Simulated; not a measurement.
# Cs2Cd2Cl6, LDA: a self-consistent calculation at fixed positions

Program: an electronic-structure code (development build), plane waves with its own PAW datasets. The cell is disordered. It was generated, and needn't be a real material.

## Input

Lengths are in Å, energies in eV and positions fractional. Keys for the starting density, mixing and convergence are left out.

```yaml
crystal:
  lattice:
    - [7.539523, 0.189688, 1.014902]
    - [0.34939, 5.784415, 0.220298]
    - [-0.47702, -1.211252, 6.65249]
  atoms:
    - { symbol: Cs, position: [0.234782, 0.744339, 0.88799] }
    - { symbol: Cs, position: [0.772076, 0.881547, 0.589727] }
    - { symbol: Cd, position: [0.077192, 0.308617, 0.179217] }
    - { symbol: Cd, position: [0.458313, 0.072626, 0.255709] }
    - { symbol: Cl, position: [0.619111, 0.412501, 0.88573] }
    - { symbol: Cl, position: [0.814912, 0.629823, 0.105303] }
    - { symbol: Cl, position: [0.796656, 0.053674, 0.087627] }
    - { symbol: Cl, position: [0.928205, 0.389895, 0.765792] }
    - { symbol: Cl, position: [0.518103, 0.412703, 0.54661] }
    - { symbol: Cl, position: [0.198571, 0.262734, 0.545423] }
kpoints:
  mp_grid: { grid: [3, 3, 3], shift: [0.5, 0.0, 0.0] }
magnetization:
  spin_polarized: true
scf:
  occupations: { method: fermi_dirac }
hamiltonian:
  pseudopotentials: { kind: paw }
  xc: lda
basis:
  ecutwfc: 420
```

## Result

- Free energy: -33514.0899 eV per cell, -3351.4090 eV per atom (its zero depends on the PAW datasets)
- Energy extrapolated to zero smearing: -33513.9620 eV per cell
- Valence electrons: 100
- k-points at the start of the run: 14
- Spin: collinear, with every site's spin moment under 0.01 μB

Electrons near each atom are the smooth valence density's integral over a sphere (radii in Å: Cs 1.40, Cd 1.40, Cl 1.28). The spheres may overlap, only waves up to 11 Å⁻¹ are summed, and the values aren't ionic charges.

| Atom | Electrons |
|---|---|
| Cs 1 | 6.68 |
| Cs 2 | 6.68 |
| Cd 3 | 18.60 |
| Cd 4 | 18.61 |
| Cl 5 | 6.16 |
| Cl 6 | 6.19 |
| Cl 7 | 6.17 |
| Cl 8 | 6.18 |
| Cl 9 | 6.19 |
| Cl 10 | 6.15 |

Long-wave Fourier components of the smooth valence density, as its integral over the cell times exp(-iG·r), in electrons:

| h k l | d, Å | Re | Im |
|---|---|---|---|
| 1 0 0 | 7.560 | 1.28 | 0.19 |
| 0 0 1 | 6.690 | 10.1 | -19.8 |
| 0 1 0 | 5.710 | 0.48 | -26.9 |
| 1 0 1 | 5.196 | 2.42 | 5.98 |
| 1 0 -1 | 4.843 | 19.3 | 0.65 |
| 1 1 0 | 4.790 | -25.9 | -4.91 |
| 0 1 -1 | 4.708 | 13.7 | 17.8 |
| 1 -1 0 | 4.354 | -4.38 | 3.98 |
| 1 1 -1 | 4.055 | 6.88 | -37.4 |
| 0 1 1 | 4.051 | -20.7 | -14.3 |
| 1 -1 1 | 3.941 | -7.00 | 9.20 |
| 2 0 0 | 3.780 | 10.4 | -3.41 |
| 1 1 1 | 3.752 | 0.05 | 22.1 |
| 1 -1 -1 | 3.414 | -13.3 | -3.37 |

This state isn't known to be the ground state.
